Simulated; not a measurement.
# Co2Sc4, HSE06: a self-consistent calculation at fixed positions

Program: an electronic-structure code (development build), plane waves with its own PAW datasets. The cell is strained, with displaced atoms. It was generated, and needn't be a real material.

## Input

Lengths are in Å, energies in eV and positions fractional. Keys for the starting density, mixing and convergence are left out.

```yaml
crystal:
  lattice:
    - [-3.200354, 3.068909, 2.750559]
    - [3.219717, -3.180271, 2.898945]
    - [3.196327, 3.176244, -2.876966]
  atoms:
    - { symbol: Co, position: [0.231862, 0.221257, 0.96849] }
    - { symbol: Co, position: [0.74838, 0.73117, 0.005656] }
    - { symbol: Sc, position: [0.671661, 0.185003, 0.830912] }
    - { symbol: Sc, position: [0.193035, 0.336632, 0.51512] }
    - { symbol: Sc, position: [0.311142, 0.830066, 0.162232] }
    - { symbol: Sc, position: [0.825667, 0.702803, 0.483848] }
kpoints:
  mp_grid: { grid: [3, 3, 2], shift: [0, 0, 0] }
magnetization:
  spin_polarized: false
scf:
  occupations: { method: fermi_dirac }
hamiltonian:
  pseudopotentials: { kind: paw }
  xc: hse06
basis:
  ecutwfc: 420
```

## Result

The hybrid ran on the mesh above. Its free energy and density were then corrected to a 5×4×4 mesh, by adding the change that a PBE run showed between the two meshes.

- Free energy: -18791.8844 eV per cell, -3131.9807 eV per atom (its zero depends on the PAW datasets)
- Valence electrons: 78
- k-points at the start of the run: 10
- Spin: not polarised

Electrons near each atom are the smooth valence density's integral over a sphere (radii in Å: Co 1.39, Sc 1.40). The spheres may overlap, only waves up to 11 Å⁻¹ are summed, and the values aren't ionic charges.

| Atom | Electrons |
|---|---|
| Co 1 | 16.77 |
| Co 2 | 16.80 |
| Sc 3 | 9.53 |
| Sc 4 | 9.51 |
| Sc 5 | 9.52 |
| Sc 6 | 9.57 |

Long-wave Fourier components of the smooth valence density, as its integral over the cell times exp(-iG·r), in electrons:

| h k l | d, Å | Re | Im |
|---|---|---|---|
| 1 -1 0 | 4.476 | 24.2 | -3.60 |
| 0 0 1 | 4.471 | 21.3 | 2.54 |
| 0 1 -1 | 4.273 | -6.39 | -0.22 |
| 0 1 0 | 4.253 | 1.47 | 0.62 |
| 1 0 -1 | 4.224 | -0.70 | 0.82 |
| 1 0 0 | 4.106 | 1.22 | -0.62 |
| 1 -1 -1 | 3.208 | 11.4 | -5.43 |
| 1 -1 1 | 3.121 | 9.44 | -1.65 |
| 1 1 -1 | 2.823 | -1.12 | -5.57 |
| 1 -2 0 | 2.573 | -14.8 | -2.67 |
| 1 0 -2 | 2.558 | 12.8 | 0.13 |
| 1 -2 1 | 2.554 | 12.8 | 3.20 |
| 0 1 -2 | 2.546 | -17.7 | 1.35 |
| 0 1 1 | 2.533 | 19.2 | -0.10 |

This state isn't known to be the ground state.
